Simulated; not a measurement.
# Pb2AgBr2O2, PBE: a self-consistent calculation at fixed positions

Program: an electronic-structure code (development build), plane waves with its own PAW datasets. The cell is a crystal's, with a point defect. It was generated, and needn't be a real material.

## Input

Lengths are in Å, energies in eV and positions fractional. Keys for the starting density, mixing and convergence are left out.

```yaml
crystal:
  lattice:
    - [4.010695, -0.032148, 0.015886]
    - [-0.032148, 4.047844, 0.013597]
    - [0.044174, 0.037808, 11.241442]
  atoms:
    - { symbol: Pb, position: [0.244108, 0.245844, 0.896916] }
    - { symbol: Pb, position: [0.74222, 0.742025, 0.107499] }
    - { symbol: Ag, position: [0.729898, 0.737043, 0.65946] }
    - { symbol: Br, position: [0.266744, 0.258965, 0.596152] }
    - { symbol: Br, position: [0.746922, 0.756843, 0.406023] }
    - { symbol: O, position: [0.747555, 0.250723, 0.004108] }
    - { symbol: O, position: [0.250143, 0.726947, 0.005905] }
kpoints:
  mp_grid: { grid: [5, 5, 2], shift: [0.0, 0.0, 0.0] }
magnetization:
  spin_polarized: false
scf:
  occupations: { method: gaussian, width: 0.2219 }
  lower_state_search: "off"
hamiltonian:
  pseudopotentials: { kind: paw }
  xc: pbe
total_charge: -2
basis:
  ecutwfc: 420
```

## Result

- Free energy: -38090.9720 eV per cell, -5441.5674 eV per atom (its zero depends on the PAW datasets)
- Energy extrapolated to zero smearing: -38090.9220 eV per cell
- Valence electrons: 75
- k-points at the start of the run: 26
- Spin: not polarised

Electrons near each atom are the smooth valence density's integral over a sphere (radii in Å: Pb 1.40, Ag 1.40, Br 1.40, O 0.95). The spheres may overlap, only waves up to 11 Å⁻¹ are summed, and the values aren't ionic charges.

| Atom | Electrons |
|---|---|
| Pb 1 | 12.06 |
| Pb 2 | 12.10 |
| Ag 3 | 17.98 |
| Br 4 | 6.16 |
| Br 5 | 6.16 |
| O 6 | 5.67 |
| O 7 | 5.68 |

Long-wave Fourier components of the smooth valence density, as its integral over the cell times exp(-iG·r), in electrons:

| h k l | d, Å | Re | Im |
|---|---|---|---|
| 0 0 1 | 11.241 | 11.8 | 14.9 |
| 0 0 2 | 5.620 | 13.7 | -15.9 |
| 0 1 0 | 4.047 | -2.27 | 15.0 |
| 1 0 0 | 4.010 | -2.61 | 15.0 |
| 0 1 1 | 3.816 | 3.58 | -8.85 |
| 0 1 -1 | 3.800 | -4.03 | -7.31 |
| 1 0 1 | 3.787 | 4.94 | -9.24 |
| 1 0 -1 | 3.768 | -2.43 | -6.70 |
| 0 0 3 | 3.747 | 18.9 | 0.99 |
| 0 1 2 | 3.295 | 21.6 | -4.17 |
| 1 0 2 | 3.277 | 22.0 | -3.55 |
| 0 1 -2 | 3.274 | -22.1 | -8.09 |
| 1 0 -2 | 3.252 | -21.0 | -8.46 |
| 1 -1 0 | 2.872 | 23.1 | 1.20 |

This state isn't known to be the ground state.
